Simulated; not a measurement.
# Ca2Ni2O6, PBE +U: a self-consistent calculation at fixed positions

Program: an electronic-structure code (development build), plane waves with its own PAW datasets. The cell is disordered. It was generated, and needn't be a real material.

## Input

Lengths are in Å, energies in eV and positions fractional. Keys for the starting density, mixing and convergence are left out.

```yaml
crystal:
  lattice:
    - [5.025539, 1.037012, 0.039175]
    - [1.072235, 4.865109, 0.633425]
    - [0.454125, 0.893097, 4.820572]
  atoms:
    - { symbol: Ca, position: [0.928061, 0.048601, 0.520827] }
    - { symbol: Ca, position: [0.343015, 0.81697, 0.052412] }
    - { symbol: Ni, position: [0.753476, 0.567531, 0.685659] }
    - { symbol: Ni, position: [0.293757, 0.368253, 0.645702] }
    - { symbol: O, position: [0.620479, 0.976259, 0.262356] }
    - { symbol: O, position: [0.997105, 0.64209, 0.327539] }
    - { symbol: O, position: [0.410929, 0.968011, 0.549838] }
    - { symbol: O, position: [0.095815, 0.53467, 0.979252] }
    - { symbol: O, position: [0.35468, 0.313885, 0.244073] }
    - { symbol: O, position: [0.806137, 0.840759, 0.999883] }
kpoints:
  mp_grid: { grid: [4, 4, 4], shift: [0.0, 0.0, 0.5] }
magnetization:
  spin_polarized: false
scf:
  occupations: { method: fermi_dirac }
hamiltonian:
  pseudopotentials: { kind: paw }
  xc: pbe
  hubbard:
    projectors: all-electron-ortho-atomic
    sites: [{ species: Ni, l: d, u_eff: 5.13 }]
basis:
  ecutwfc: 420
```

## Result

- Free energy: -18696.4718 eV per cell, -1869.6472 eV per atom (its zero depends on the PAW datasets)
- Energy extrapolated to zero smearing: -18696.3979 eV per cell
- Valence electrons: 92
- k-points at the start of the run: 32
- Spin: not polarised

Electrons near each atom are the smooth valence density's integral over a sphere (radii in Å: Ca 1.40, Ni 1.38, O 0.95). The spheres may overlap, only waves up to 11 Å⁻¹ are summed, and the values aren't ionic charges.

| Atom | Electrons |
|---|---|
| Ca 1 | 8.64 |
| Ca 2 | 8.71 |
| Ni 3 | 17.70 |
| Ni 4 | 17.88 |
| O 5 | 5.60 |
| O 6 | 5.60 |
| O 7 | 5.66 |
| O 8 | 5.54 |
| O 9 | 5.54 |
| O 10 | 5.59 |

Eigenvalues of the Hubbard occupation matrices (for one spin):

- Ni 3 3d: 0.73 0.91 0.96 0.97 0.97
- Ni 4 3d: 0.64 0.92 0.94 0.97 0.98

Long-wave Fourier components of the smooth valence density, as its integral over the cell times exp(-iG·r), in electrons:

| h k l | d, Å | Re | Im |
|---|---|---|---|
| 1 0 0 | 4.690 | -1.47 | -3.69 |
| 0 0 1 | 4.666 | -13.5 | 13.1 |
| 0 1 0 | 4.390 | -12.4 | 6.04 |
| 1 1 0 | 4.089 | -24.0 | 9.66 |
| 0 1 1 | 3.798 | 6.66 | -5.67 |
| 1 1 1 | 3.611 | 14.2 | -4.59 |
| 1 0 1 | 3.318 | -3.08 | -0.74 |
| 1 0 -1 | 3.298 | 4.16 | -1.27 |
| 0 1 -1 | 2.814 | -1.41 | 29.3 |
| 1 1 -1 | 2.724 | -6.72 | 4.93 |
| 1 -1 0 | 2.723 | 10.6 | -1.73 |
| 1 -1 -1 | 2.558 | -17.2 | -11.2 |
| 2 1 0 | 2.510 | 20.8 | 5.65 |
| 1 2 1 | 2.452 | -15.1 | 17.8 |

This state isn't known to be the ground state.
